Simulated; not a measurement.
# N6Lu3Li6, a composed functional: a self-consistent calculation at fixed positions

Program: an electronic-structure code (development build), plane waves with its own PAW datasets. The cell is a known structure type with other elements put in, at an estimated volume. It was generated, and needn't be a real material.

## Input

Lengths are in Å, energies in eV and positions fractional. Keys for the starting density, mixing and convergence are left out.

```yaml
crystal:
  lattice:
    - [3.158106, 5.47, 0.0]
    - [-3.158106, 5.47, 0.0]
    - [0.0, 0.0, 5.476091]
  atoms:
    - { symbol: "N", position: [0.34, 0.67, 0.27] }
    - { symbol: "N", position: [0.99, 0.34, 0.27] }
    - { symbol: "N", position: [0.67, 0.99, 0.27] }
    - { symbol: "N", position: [0.66, 0.33, 0.73] }
    - { symbol: "N", position: [0.01, 0.66, 0.73] }
    - { symbol: "N", position: [0.33, 0.01, 0.73] }
    - { symbol: Lu, position: [0.0, 0.0, 0.0] }
    - { symbol: Lu, position: [0.3333, 0.3334, 0.02] }
    - { symbol: Lu, position: [0.6667, 0.6666, 0.98] }
    - { symbol: Li, position: [0.35, 0.68, 0.63] }
    - { symbol: Li, position: [0.97, 0.35, 0.63] }
    - { symbol: Li, position: [0.68, 0.97, 0.63] }
    - { symbol: Li, position: [0.65, 0.32, 0.37] }
    - { symbol: Li, position: [0.03, 0.65, 0.37] }
    - { symbol: Li, position: [0.32, 0.03, 0.37] }
kpoints:
  mp_grid: { grid: [4, 4, 4], shift: [0.0, 0.0, 0.5] }
magnetization:
  spin_polarized: false
scf:
  occupations: { method: fermi_dirac, width: 0.0978 }
  lower_state_search: "off"
hamiltonian:
  pseudopotentials: { kind: paw }
  xc: { exchange: r2scan, correlation: pbe }
basis:
  ecutwfc: 500
```

## Result

- Free energy: -47773.9107 eV per cell, -3184.9274 eV per atom (its zero depends on the PAW datasets)
- Energy extrapolated to zero smearing: -47773.7638 eV per cell
- Valence electrons: 123
- k-points at the start of the run: 32
- Spin: not polarised

Electrons near each atom are the smooth valence density's integral over a sphere (radii in Å: N 1.02, Lu 1.40, Li 1.40). The spheres may overlap, only waves up to 11 Å⁻¹ are summed, and the values aren't ionic charges.

| Atom | Electrons |
|---|---|
| N 1 | 4.67 |
| N 2 | 4.67 |
| N 3 | 4.67 |
| N 4 | 4.67 |
| N 5 | 4.67 |
| N 6 | 4.67 |
| Lu 7 | 22.73 |
| Lu 8 | 22.76 |
| Lu 9 | 22.76 |
| Li 10 | 3.38 |
| Li 11 | 3.38 |
| Li 12 | 3.38 |
| Li 13 | 3.38 |
| Li 14 | 3.38 |
| Li 15 | 3.38 |

Long-wave Fourier components of the smooth valence density, as its integral over the cell times exp(-iG·r), in electrons:

| h k l | d, Å | Re | Im |
|---|---|---|---|
| 0 0 1 | 5.476 | 51.1 | 0.00 |
| 0 1 0 | 5.470 | -0.36 | 0.00 |
| 1 0 0 | 5.470 | -0.33 | 0.00 |
| 1 1 0 | 5.470 | -0.33 | 0.00 |
| 0 1 1 | 3.870 | -4.06 | 0.00 |
| 0 1 -1 | 3.870 | 4.55 | 0.00 |
| 1 0 1 | 3.870 | -4.04 | 0.00 |
| 1 0 -1 | 3.870 | 4.57 | 0.00 |
| 1 1 1 | 3.870 | 4.57 | 0.00 |
| 1 1 -1 | 3.870 | -4.04 | 0.00 |
| 1 -1 0 | 3.158 | 36.4 | 0.00 |
| 1 2 0 | 3.158 | 36.4 | 0.00 |
| 2 1 0 | 3.158 | 36.4 | 0.00 |
| 0 0 2 | 2.738 | 28.6 | 0.00 |

This state isn't known to be the ground state.
